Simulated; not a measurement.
# Rb2O6, PBE: a self-consistent calculation at fixed positions

Program: an electronic-structure code (development build), plane waves with its own PAW datasets. The cell is disordered. It was generated, and needn't be a real material.

## Input

Lengths are in Å, energies in eV and positions fractional. Keys for the starting density, mixing and convergence are left out.

```yaml
crystal:
  lattice:
    - [5.599992, 1.307303, 0.391609]
    - [0.187754, 5.378081, 0.120687]
    - [0.907958, -0.662452, 5.220494]
  atoms:
    - { symbol: Rb, position: [0.821304, 0.196021, 0.065983] }
    - { symbol: Rb, position: [0.242894, 0.757438, 0.432783] }
    - { symbol: O, position: [0.346995, 0.91275, 0.924582] }
    - { symbol: O, position: [0.774638, 0.709105, 0.335424] }
    - { symbol: O, position: [0.624767, 0.402829, 0.613719] }
    - { symbol: O, position: [0.647775, 0.740621, 0.007868] }
    - { symbol: O, position: [0.865804, 0.551831, 0.697724] }
    - { symbol: O, position: [0.29495, 0.203489, 0.182236] }
kpoints:
  mp_grid: { grid: [4, 4, 4], shift: [0.5, 0.0, 0.0] }
magnetization:
  spin_polarized: false
scf:
  occupations: { method: fermi_dirac, width: 0.023 }
  lower_state_search: "off"
hamiltonian:
  pseudopotentials: { kind: paw }
  xc: pbe
basis:
  ecutwfc: 420
```

## Result

- Free energy: -9920.6246 eV per cell, -1240.0781 eV per atom (its zero depends on the PAW datasets)
- Energy extrapolated to zero smearing: -9920.6112 eV per cell
- Valence electrons: 54
- k-points at the start of the run: 32
- Spin: not polarised

Electrons near each atom are the smooth valence density's integral over a sphere (radii in Å: Rb 1.40, O 0.95). The spheres may overlap, only waves up to 11 Å⁻¹ are summed, and the values aren't ionic charges.

| Atom | Electrons |
|---|---|
| Rb 1 | 7.49 |
| Rb 2 | 7.48 |
| O 3 | 5.21 |
| O 4 | 5.21 |
| O 5 | 5.20 |
| O 6 | 5.18 |
| O 7 | 5.18 |
| O 8 | 5.24 |

Long-wave Fourier components of the smooth valence density, as its integral over the cell times exp(-iG·r), in electrons:

| h k l | d, Å | Re | Im |
|---|---|---|---|
| 1 0 0 | 5.403 | -4.11 | 7.28 |
| 0 0 1 | 5.163 | 3.82 | -4.28 |
| 0 1 0 | 5.129 | -2.50 | 7.06 |
| 1 1 0 | 4.410 | -1.95 | -13.1 |
| 1 0 1 | 4.275 | -7.05 | 0.92 |
| 0 1 -1 | 3.966 | 11.2 | 0.61 |
| 1 1 1 | 3.454 | -1.54 | -2.30 |
| 0 1 1 | 3.381 | 9.21 | -10.3 |
| 1 0 -1 | 3.355 | 1.04 | 1.58 |
| 1 -1 0 | 3.277 | -1.35 | -9.29 |
| 1 1 -1 | 3.261 | -9.06 | -9.30 |
| 1 -1 1 | 3.137 | 5.53 | 1.53 |
| 2 1 0 | 2.739 | 0.36 | 0.25 |
| 2 0 0 | 2.701 | -15.8 | 5.62 |

This state isn't known to be the ground state.
